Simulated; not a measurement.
# AuTb2GaSi3Al6, r2SCAN: a self-consistent calculation at fixed positions

Program: an electronic-structure code (development build), plane waves with its own PAW datasets. The cell is a crystal's, with a point defect. It was generated, and needn't be a real material.

## Input

Lengths are in Å, energies in eV and positions fractional. Keys for the starting density, mixing and convergence are left out.

```yaml
crystal:
  lattice:
    - [2.152959, 3.602889, -0.0201]
    - [-2.169238, 3.612287, -0.106501]
    - [0.35275, -2.698886, 16.89762]
  atoms:
    - { symbol: Au, position: [0.986817, 0.002132, 0.998638] }
    - { symbol: Tb, position: [0.443209, 0.401626, 0.300032] }
    - { symbol: Tb, position: [0.564287, 0.593772, 0.707537] }
    - { symbol: Ga, position: [0.118912, 0.155231, 0.401549] }
    - { symbol: Si, position: [0.828312, 0.884149, 0.60353] }
    - { symbol: Al, position: [0.690724, 0.675617, 0.046843] }
    - { symbol: Al, position: [0.320008, 0.313523, 0.953773] }
    - { symbol: Al, position: [0.823271, 0.824099, 0.447695] }
    - { symbol: Al, position: [0.178044, 0.18229, 0.561197] }
    - { symbol: Si, position: [0.761298, 0.710136, 0.202195] }
    - { symbol: Si, position: [0.28325, 0.304716, 0.803763] }
    - { symbol: Al, position: [0.064251, 0.059303, 0.148745] }
    - { symbol: Al, position: [0.965471, 0.919964, 0.837891] }
kpoints:
  mp_grid: { grid: [5, 5, 1], shift: [0.5, 0.5, 0.5] }
magnetization:
  spin_polarized: false
scf:
  occupations: { method: gaussian, width: 0.0305 }
  lower_state_search: standard
hamiltonian:
  pseudopotentials: { kind: paw }
  xc: r2scan
basis:
  ecutwfc: 500
```

## Result

- Free energy: -42020.8244 eV per cell, -3232.3711 eV per atom (its zero depends on the PAW datasets)
- Energy extrapolated to zero smearing: -42020.8221 eV per cell
- Valence electrons: 100
- k-points at the start of the run: 13
- Spin: not polarised

Electrons near each atom are the smooth valence density's integral over a sphere (radii in Å: Au 1.40, Tb 1.40, Ga 1.40, Si 1.40, Al 1.40). The spheres may overlap, only waves up to 11 Å⁻¹ are summed, and the values aren't ionic charges.

| Atom | Electrons |
|---|---|
| Au 1 | 18.28 |
| Tb 2 | 16.78 |
| Tb 3 | 16.83 |
| Ga 4 | 12.32 |
| Si 5 | 3.44 |
| Al 6 | 2.23 |
| Al 7 | 2.24 |
| Al 8 | 2.07 |
| Al 9 | 2.05 |
| Si 10 | 3.43 |
| Si 11 | 3.56 |
| Al 12 | 2.10 |
| Al 13 | 2.17 |

Long-wave Fourier components of the smooth valence density, as its integral over the cell times exp(-iG·r), in electrons:

| h k l | d, Å | Re | Im |
|---|---|---|---|
| 0 0 1 | 16.837 | 0.23 | -4.47 |
| 0 0 2 | 8.419 | -6.12 | 9.91 |
| 0 0 3 | 5.612 | 37.5 | -9.93 |
| 0 0 4 | 4.209 | 16.6 | 4.56 |
| 0 1 -1 | 3.700 | 29.6 | 9.01 |
| 1 0 0 | 3.695 | -1.06 | -3.69 |
| 0 1 0 | 3.687 | -0.46 | -7.59 |
| 1 0 -1 | 3.652 | 23.7 | 9.41 |
| 1 1 -1 | 3.606 | -1.55 | 6.44 |
| 1 0 1 | 3.567 | 2.75 | 1.35 |
| 1 1 0 | 3.552 | 21.7 | -6.84 |
| 0 1 -2 | 3.545 | 15.4 | -6.28 |
| 0 1 1 | 3.511 | -3.15 | 3.17 |
| 1 1 -2 | 3.500 | 5.31 | -1.61 |

This state isn't known to be the ground state.
